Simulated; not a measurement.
# In5IrYb, a composed functional: a self-consistent calculation at fixed positions

Program: an electronic-structure code (development build), plane waves with its own PAW datasets. The cell is disordered. It was generated, and needn't be a real material.

## Input

Lengths are in Å, energies in eV and positions fractional. Keys for the starting density, mixing and convergence are left out.

```yaml
crystal:
  lattice:
    - [5.84806, 0.051332, 0.12523]
    - [0.435139, 5.225317, 0.848029]
    - [1.014713, 0.987245, 5.811446]
  atoms:
    - { symbol: In, position: [0.371953, 0.205967, 0.987314] }
    - { symbol: Ir, position: [7.2e-05, 0.614529, 0.522172] }
    - { symbol: In, position: [0.810427, 0.037844, 0.138896] }
    - { symbol: In, position: [0.981258, 0.543281, 0.076306] }
    - { symbol: In, position: [0.867091, 0.084791, 0.641662] }
    - { symbol: In, position: [0.475758, 0.643054, 0.223543] }
    - { symbol: Yb, position: [0.401714, 0.816163, 0.686353] }
kpoints:
  mp_grid: { grid: [3, 4, 3], shift: [0.5, 0.5, 0.0] }
magnetization:
  spin_polarized: false
scf:
  occupations: { method: fermi_dirac }
  lower_state_search: standard
hamiltonian:
  pseudopotentials: { kind: paw }
  xc: { exchange: r2scan, correlation: pbe }
basis:
  ecutwfc: 500
```

## Result

- Free energy: -53806.8254 eV per cell, -7686.6893 eV per atom (its zero depends on the PAW datasets)
- Energy extrapolated to zero smearing: -53806.7385 eV per cell
- Valence electrons: 106
- k-points at the start of the run: 18
- Spin: not polarised

Electrons near each atom are the smooth valence density's integral over a sphere (radii in Å: In 1.40, Ir 1.40, Yb 1.40). The spheres may overlap, only waves up to 11 Å⁻¹ are summed, and the values aren't ionic charges.

| Atom | Electrons |
|---|---|
| In 1 | 11.51 |
| Ir 2 | 15.78 |
| In 3 | 11.58 |
| In 4 | 11.55 |
| In 5 | 11.48 |
| In 6 | 11.49 |
| Yb 7 | 22.03 |

Long-wave Fourier components of the smooth valence density, as the integral over the cell of the density times exp(-iG·r), in electrons:

| h k l | d, Å | Re | Im |
|---|---|---|---|
| 1 0 0 | 5.738 | 1.33 | -2.25 |
| 0 0 1 | 5.560 | -0.21 | 6.68 |
| 0 1 0 | 5.009 | 3.06 | 21.1 |
| 0 1 1 | 4.510 | -5.14 | -4.07 |
| 1 0 1 | 4.386 | 2.92 | -6.57 |
| 1 1 1 | 3.877 | 4.11 | 8.36 |
| 1 1 0 | 3.836 | -1.80 | -0.48 |
| 1 -1 0 | 3.713 | -21.1 | 15.7 |
| 1 0 -1 | 3.690 | -18.1 | 5.52 |
| 1 -1 -1 | 3.287 | 12.7 | 9.84 |
| 0 1 -1 | 3.240 | 6.31 | -29.9 |
| 1 -1 1 | 2.921 | 9.36 | -18.1 |
| 2 0 0 | 2.869 | 22.4 | 38.4 |
| 0 1 2 | 2.849 | -0.31 | -22.2 |

This state isn't known to be the ground state.
